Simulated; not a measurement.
# CrO8Nd2, PBE: a self-consistent calculation at fixed positions

Program: an electronic-structure code (development build), plane waves with its own PAW datasets. The cell is a crystal's, with a point defect. It was generated, and needn't be a real material.

## Input

Lengths are in Å, energies in eV and positions fractional. Keys for the starting density, mixing and convergence are left out.

```yaml
crystal:
  lattice:
    - [-3.677515, 3.692488, 3.23923]
    - [3.659377, -3.716579, 3.246031]
    - [3.713196, 3.752261, -3.266753]
  atoms:
    - { symbol: Cr, position: [0.361691, 0.632008, 0.749959] }
    - { symbol: O, position: [0.634741, 0.199481, 0.423644] }
    - { symbol: O, position: [0.215984, 0.281327, 0.574345] }
    - { symbol: O, position: [0.304393, 0.215921, 0.074197] }
    - { symbol: O, position: [0.212352, 0.641138, 0.930338] }
    - { symbol: O, position: [0.36787, 0.800438, 0.57215] }
    - { symbol: O, position: [0.794005, 0.367356, 0.062875] }
    - { symbol: O, position: [0.722779, 0.785798, 0.915195] }
    - { symbol: O, position: [0.788106, 0.706585, 0.414605] }
    - { symbol: Nd, position: [0.878339, 0.112574, 0.753451] }
    - { symbol: Nd, position: [0.119591, 0.874941, 0.246909] }
kpoints:
  mp_grid: { grid: [4, 4, 4], shift: [0.0, 0.0, 0.5] }
magnetization:
  spin_polarized: false
scf:
  occupations: { method: fermi_dirac }
  lower_state_search: "off"
hamiltonian:
  pseudopotentials: { kind: paw }
  xc: pbe
basis:
  ecutwfc: 420
```

## Result

- Free energy: -22575.2598 eV per cell, -2052.2963 eV per atom (its zero depends on the PAW datasets)
- Energy extrapolated to zero smearing: -22574.8651 eV per cell
- Valence electrons: 90
- k-points at the start of the run: 32
- Spin: not polarised

Electrons near each atom are the smooth valence density's integral over a sphere (radii in Å: Cr 1.40, O 0.95, Nd 1.40). The spheres may overlap, only waves up to 11 Å⁻¹ are summed, and the values aren't ionic charges.

| Atom | Electrons |
|---|---|
| Cr 1 | 15.77 |
| O 2 | 5.31 |
| O 3 | 5.61 |
| O 4 | 5.30 |
| O 5 | 5.70 |
| O 6 | 5.64 |
| O 7 | 5.34 |
| O 8 | 5.60 |
| O 9 | 5.33 |
| Nd 10 | 11.38 |
| Nd 11 | 11.33 |

Long-wave Fourier components of the smooth valence density, as its integral over the cell times exp(-iG·r), in electrons:

| h k l | d, Å | Re | Im |
|---|---|---|---|
| 0 0 1 | 5.264 | 0.66 | 11.7 |
| 1 -1 0 | 5.213 | -0.45 | 10.2 |
| 0 1 -1 | 4.908 | -1.91 | 6.93 |
| 1 0 -1 | 4.883 | 1.62 | 7.48 |
| 1 0 0 | 4.872 | 2.09 | -8.26 |
| 0 1 0 | 4.856 | 2.86 | 8.94 |
| 1 -1 1 | 3.722 | -34.2 | -1.08 |
| 1 -1 -1 | 3.686 | 33.8 | 0.01 |
| 1 1 -1 | 3.243 | 0.88 | -9.09 |
| 0 1 -2 | 2.977 | 6.68 | -7.84 |
| 1 0 -2 | 2.962 | 8.03 | 5.52 |
| 1 0 1 | 2.955 | 8.35 | -5.49 |
| 1 -2 1 | 2.953 | 6.25 | 8.01 |
| 2 -1 0 | 2.943 | 8.93 | -4.26 |

This state isn't known to be the ground state.
